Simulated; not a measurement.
# F6CdPd, LDA +U: a self-consistent calculation at fixed positions

Program: an electronic-structure code (development build), plane waves with its own PAW datasets. The cell is a known structure type with other elements put in, then strained and with its atoms displaced. It was generated, and needn't be a real material.

## Input

Lengths are in Å, energies in eV and positions fractional. Keys for the starting density, mixing and convergence are left out.

```yaml
crystal:
  lattice:
    - [5.115338, 0.058824, -0.020313]
    - [-2.506726, 4.405391, 0.05487]
    - [-2.560034, 1.498028, 4.83571]
  atoms:
    - { symbol: F, position: [0.268325, 0.092577, 0.80145] }
    - { symbol: F, position: [0.904807, 0.361515, 0.776165] }
    - { symbol: F, position: [0.654839, 0.774027, 0.797997] }
    - { symbol: F, position: [0.73829, 0.933761, 0.217168] }
    - { symbol: F, position: [0.088547, 0.623859, 0.225315] }
    - { symbol: F, position: [0.358603, 0.234784, 0.201294] }
    - { symbol: Cd, position: [0.501592, 0.504077, 0.496417] }
    - { symbol: Pd, position: [0.955908, 0.977373, 0.997291] }
kpoints:
  mp_grid: { grid: [4, 4, 4], shift: [0.0, 0.0, 0.0] }
magnetization:
  spin_polarized: true
scf:
  occupations: { method: cold, width: 0.1552 }
hamiltonian:
  pseudopotentials: { kind: paw }
  xc: lda
  hubbard:
    projectors: all-electron-ortho-atomic
    sites: [{ species: Pd, l: d, u_eff: 0.96 }]
    double_counting: amf
basis:
  ecutwfc: 420
```

## Result

- Free energy: -19719.5173 eV per cell, -2464.9397 eV per atom (its zero depends on the PAW datasets)
- Energy extrapolated to zero smearing: -19719.5173 eV per cell
- Valence electrons: 80
- k-points at the start of the run: 36
- Spin: collinear, with every site's spin moment under 0.01 μB

Electrons near each atom are the smooth valence density's integral over a sphere (radii in Å: F 0.96, Cd 1.40, Pd 1.40). The spheres may overlap, only waves up to 11 Å⁻¹ are summed, and the values aren't ionic charges.

| Atom | Electrons |
|---|---|
| F 1 | 6.62 |
| F 2 | 6.72 |
| F 3 | 6.92 |
| F 4 | 6.67 |
| F 5 | 6.70 |
| F 6 | 6.65 |
| Cd 7 | 18.64 |
| Pd 8 | 18.91 |

Eigenvalues of the Hubbard occupation matrices (spin up; spin down):

- Pd 8 4d: 0.47 0.49 0.98 0.98 0.98; 0.47 0.49 0.98 0.98 0.98

Long-wave Fourier components of the smooth valence density, as its integral over the cell times exp(-iG·r), in electrons:

| h k l | d, Å | Re | Im |
|---|---|---|---|
| 0 0 1 | 4.810 | 7.17 | -0.38 |
| 1 0 0 | 4.278 | -0.82 | 4.39 |
| 1 -1 -1 | 4.217 | 0.10 | 0.36 |
| 0 1 0 | 4.214 | 1.72 | 0.94 |
| 0 1 1 | 3.812 | 32.8 | 1.45 |
| 1 0 -1 | 3.798 | 31.0 | 2.28 |
| 1 -1 0 | 3.720 | 29.6 | 2.37 |
| 1 0 1 | 2.813 | 18.7 | 2.81 |
| 1 -1 -2 | 2.810 | 23.5 | -0.91 |
| 0 1 -1 | 2.771 | 22.3 | 0.03 |
| 1 1 0 | 2.585 | 5.41 | 4.67 |
| 2 -1 -1 | 2.557 | 9.82 | 3.13 |
| 1 -2 -1 | 2.534 | 6.63 | -0.28 |
| 0 1 2 | 2.442 | -5.14 | 2.81 |

This state isn't known to be the ground state.
